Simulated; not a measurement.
# Pd8, PBE: a self-consistent calculation at fixed positions

Program: an electronic-structure code (development build), plane waves with its own PAW datasets. The cell is strained, with displaced atoms. It was generated, and needn't be a real material.

## Input

Lengths are in Å, energies in eV and positions fractional. Keys for the starting density, mixing and convergence are left out.

```yaml
crystal:
  lattice:
    - [-1.91745, 3.860155, 1.979665]
    - [3.903831, 0.060184, 3.907893]
    - [3.838778, 3.799475, 0.125238]
  atoms:
    - { symbol: Pd, position: [0.011644, 0.006306, 0.944711] }
    - { symbol: Pd, position: [0.977933, 0.958512, 0.505668] }
    - { symbol: Pd, position: [0.967664, 0.499758, 0.013739] }
    - { symbol: Pd, position: [0.970991, 0.50995, 0.481351] }
    - { symbol: Pd, position: [0.518829, 0.733377, 0.024526] }
    - { symbol: Pd, position: [0.468037, 0.756068, 0.502895] }
    - { symbol: Pd, position: [0.463937, 0.252479, 0.98639] }
    - { symbol: Pd, position: [0.508765, 0.222486, 0.551263] }
kpoints:
  mp_grid: { grid: [4, 4, 4], shift: [0.5, 0.0, 0.5] }
magnetization:
  spin_polarized: false
scf:
  occupations: { method: fermi_dirac }
  lower_state_search: "off"
hamiltonian:
  pseudopotentials: { kind: paw }
  xc: pbe
basis:
  ecutwfc: 420
```

## Result

- Free energy: -55781.0365 eV per cell, -6972.6296 eV per atom (its zero depends on the PAW datasets)
- Energy extrapolated to zero smearing: -55780.7979 eV per cell
- Valence electrons: 144
- k-points at the start of the run: 32
- Spin: not polarised

Electrons near each atom are the smooth valence density's integral over a sphere (radii in Å: Pd 1.40). The spheres may overlap, only waves up to 11 Å⁻¹ are summed, and the values aren't ionic charges.

| Atom | Electrons |
|---|---|
| Pd 1 | 17.53 |
| Pd 2 | 17.55 |
| Pd 3 | 17.53 |
| Pd 4 | 17.50 |
| Pd 5 | 17.54 |
| Pd 6 | 17.47 |
| Pd 7 | 17.50 |
| Pd 8 | 17.63 |

Long-wave Fourier components of the smooth valence density, as its integral over the cell times exp(-iG·r), in electrons:

| h k l | d, Å | Re | Im |
|---|---|---|---|
| 0 1 1 | 4.682 | 2.86 | 3.12 |
| 0 1 0 | 4.630 | 0.85 | 4.27 |
| 1 0 0 | 4.468 | 0.07 | 2.88 |
| 0 0 1 | 4.328 | -0.28 | 6.34 |
| 1 0 1 | 3.812 | 0.05 | -3.19 |
| 1 1 1 | 3.597 | -10.4 | -0.32 |
| 1 -1 0 | 3.525 | 0.52 | -7.74 |
| 1 1 0 | 2.975 | -2.73 | -0.72 |
| 1 -1 -1 | 2.960 | 4.01 | -4.66 |
| 0 2 1 | 2.761 | 0.81 | -4.96 |
| 1 0 -1 | 2.690 | -1.70 | -0.58 |
| 1 1 2 | 2.596 | -2.22 | 3.50 |
| 0 1 2 | 2.570 | -2.22 | 9.05 |
| 1 -1 1 | 2.552 | 13.4 | 5.66 |

This state isn't known to be the ground state.
